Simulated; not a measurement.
# Cl6Si2, PBEsol: a self-consistent calculation at fixed positions

Program: an electronic-structure code (development build), plane waves with its own PAW datasets. The cell is a known structure type with other elements put in, at an estimated volume. It was generated, and needn't be a real material.

## Input

Lengths are in Å, energies in eV and positions fractional. Keys for the starting density, mixing and convergence are left out.

```yaml
crystal:
  lattice:
    - [6.193852, 0.0, 0.0]
    - [-3.096926, 5.364034, 0.0]
    - [-3.096926, 1.788011, 6.419918]
  atoms:
    - { symbol: Cl, position: [0.40607, 0.24044, 0.25734] }
    - { symbol: Cl, position: [0.75956, 0.90829, 0.25734] }
    - { symbol: Cl, position: [0.09171, 0.59393, 0.25734] }
    - { symbol: Cl, position: [0.59393, 0.75956, 0.74266] }
    - { symbol: Cl, position: [0.24044, 0.09171, 0.74266] }
    - { symbol: Cl, position: [0.90829, 0.40607, 0.74266] }
    - { symbol: Si, position: [0.05252, 0.94748, 0.15756] }
    - { symbol: Si, position: [0.94748, 0.05252, 0.84244] }
kpoints:
  mp_grid: { grid: [4, 4, 3], shift: [0.0, 0.0, 0.0] }
magnetization:
  spin_polarized: false
scf:
  occupations: { method: fermi_dirac }
  lower_state_search: "off"
hamiltonian:
  pseudopotentials: { kind: paw }
  xc: pbesol
basis:
  ecutwfc: 420
```

## Result

- Free energy: -7615.8139 eV per cell, -951.9767 eV per atom (its zero depends on the PAW datasets)
- Energy extrapolated to zero smearing: -7615.8139 eV per cell
- Valence electrons: 50
- k-points at the start of the run: 26
- Spin: not polarised

Electrons near each atom are the smooth valence density's integral over a sphere (radii in Å: Cl 1.28, Si 1.40). The spheres may overlap, only waves up to 11 Å⁻¹ are summed, and the values aren't ionic charges.

| Atom | Electrons |
|---|---|
| Cl 1 | 6.22 |
| Cl 2 | 6.22 |
| Cl 3 | 6.22 |
| Cl 4 | 6.22 |
| Cl 5 | 6.22 |
| Cl 6 | 6.22 |
| Si 7 | 4.20 |
| Si 8 | 4.20 |

Long-wave Fourier components of the smooth valence density, as its integral over the cell times exp(-iG·r), in electrons:

| h k l | d, Å | Re | Im |
|---|---|---|---|
| 0 0 1 | 6.420 | 1.58 | 0.00 |
| 1 0 0 | 5.167 | 5.35 | 0.00 |
| 1 -1 -1 | 5.167 | 5.35 | 0.00 |
| 0 1 0 | 5.167 | 5.35 | 0.00 |
| 0 1 1 | 4.686 | 4.53 | 0.00 |
| 1 0 -1 | 4.686 | 4.53 | 0.00 |
| 1 -1 0 | 4.686 | 4.53 | 0.00 |
| 1 0 1 | 3.583 | -0.11 | 0.00 |
| 1 -1 -2 | 3.583 | -0.11 | 0.00 |
| 0 1 -1 | 3.583 | -0.11 | 0.00 |
| 0 0 2 | 3.210 | -23.2 | 0.00 |
| 1 0 -2 | 3.129 | -0.66 | 0.00 |
| 1 -1 1 | 3.129 | -0.66 | 0.00 |
| 0 1 2 | 3.129 | -0.66 | 0.00 |

This state isn't known to be the ground state.
